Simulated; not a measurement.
# Ge6Si, PBE with spin-orbit coupling: a self-consistent calculation at fixed positions

Program: an electronic-structure code (development build), plane waves with its own PAW datasets. The cell is a known structure type with other elements put in, at an estimated volume. It was generated, and needn't be a real material.

## Input

Lengths are in Å, energies in eV and positions fractional. Keys for the starting density, mixing and convergence are left out.

```yaml
crystal:
  lattice:
    - [5.506031, 0.0, 0.0]
    - [0.0, 5.506031, 0.0]
    - [0.0, 0.0, 5.506031]
  atoms:
    - { symbol: Ge, position: [0.21, 0.5, 0.5] }
    - { symbol: Ge, position: [0.5, 0.21, 0.5] }
    - { symbol: Ge, position: [0.79, 0.5, 0.5] }
    - { symbol: Ge, position: [0.5, 0.79, 0.5] }
    - { symbol: Ge, position: [0.5, 0.5, 0.21] }
    - { symbol: Ge, position: [0.5, 0.5, 0.79] }
    - { symbol: Si, position: [0.0, 0.0, 0.0] }
kpoints:
  mp_grid: { grid: [3, 3, 3], shift: [0.0, 0.0, 0.0] }
magnetization:
  noncollinear: true
  spin_orbit: true
scf:
  occupations: { method: fermi_dirac }
hamiltonian:
  pseudopotentials: { kind: paw_fr }
  xc: pbe
basis:
  ecutwfc: 420
```

## Result

- Free energy: -26391.3802 eV per cell, -3770.1972 eV per atom (its zero depends on the PAW datasets)
- Energy extrapolated to zero smearing: -26391.2315 eV per cell
- Valence electrons: 88
- k-points at the start of the run: 4
- Spin: spinor wavefunctions, with every site's spin moment under 0.01 μB

Electrons near each atom are the smooth valence density's integral over a sphere (radii in Å: Ge 1.40, Si 1.40). The spheres may overlap, only waves up to 11 Å⁻¹ are summed, and the values aren't ionic charges.

| Atom | Electrons |
|---|---|
| Ge 1 | 13.69 |
| Ge 2 | 13.69 |
| Ge 3 | 13.69 |
| Ge 4 | 13.69 |
| Ge 5 | 13.69 |
| Ge 6 | 13.69 |
| Si 7 | 2.48 |

Long-wave Fourier components of the smooth valence density, as its integral over the cell times exp(-iG·r), in electrons:

| h k l | d, Å | Re | Im |
|---|---|---|---|
| 0 0 1 | 5.506 | -40.2 | 0.00 |
| 0 1 0 | 5.506 | -40.2 | 0.00 |
| 1 0 0 | 5.506 | -40.2 | 0.00 |
| 0 1 1 | 3.893 | 12.8 | 0.00 |
| 0 1 -1 | 3.893 | 12.8 | 0.00 |
| 1 0 1 | 3.893 | 12.8 | 0.00 |
| 1 0 -1 | 3.893 | 12.8 | 0.00 |
| 1 1 0 | 3.893 | 12.8 | 0.00 |
| 1 -1 0 | 3.893 | 12.8 | 0.00 |
| 1 1 1 | 3.179 | 15.9 | 0.00 |
| 1 1 -1 | 3.179 | 15.9 | 0.00 |
| 1 -1 1 | 3.179 | 15.9 | 0.00 |
| 1 -1 -1 | 3.179 | 15.9 | 0.00 |
| 0 0 2 | 2.753 | 21.5 | 0.00 |

A later search on this cell and these settings reached a state 16 meV per atom lower, so the state above isn't the ground state.
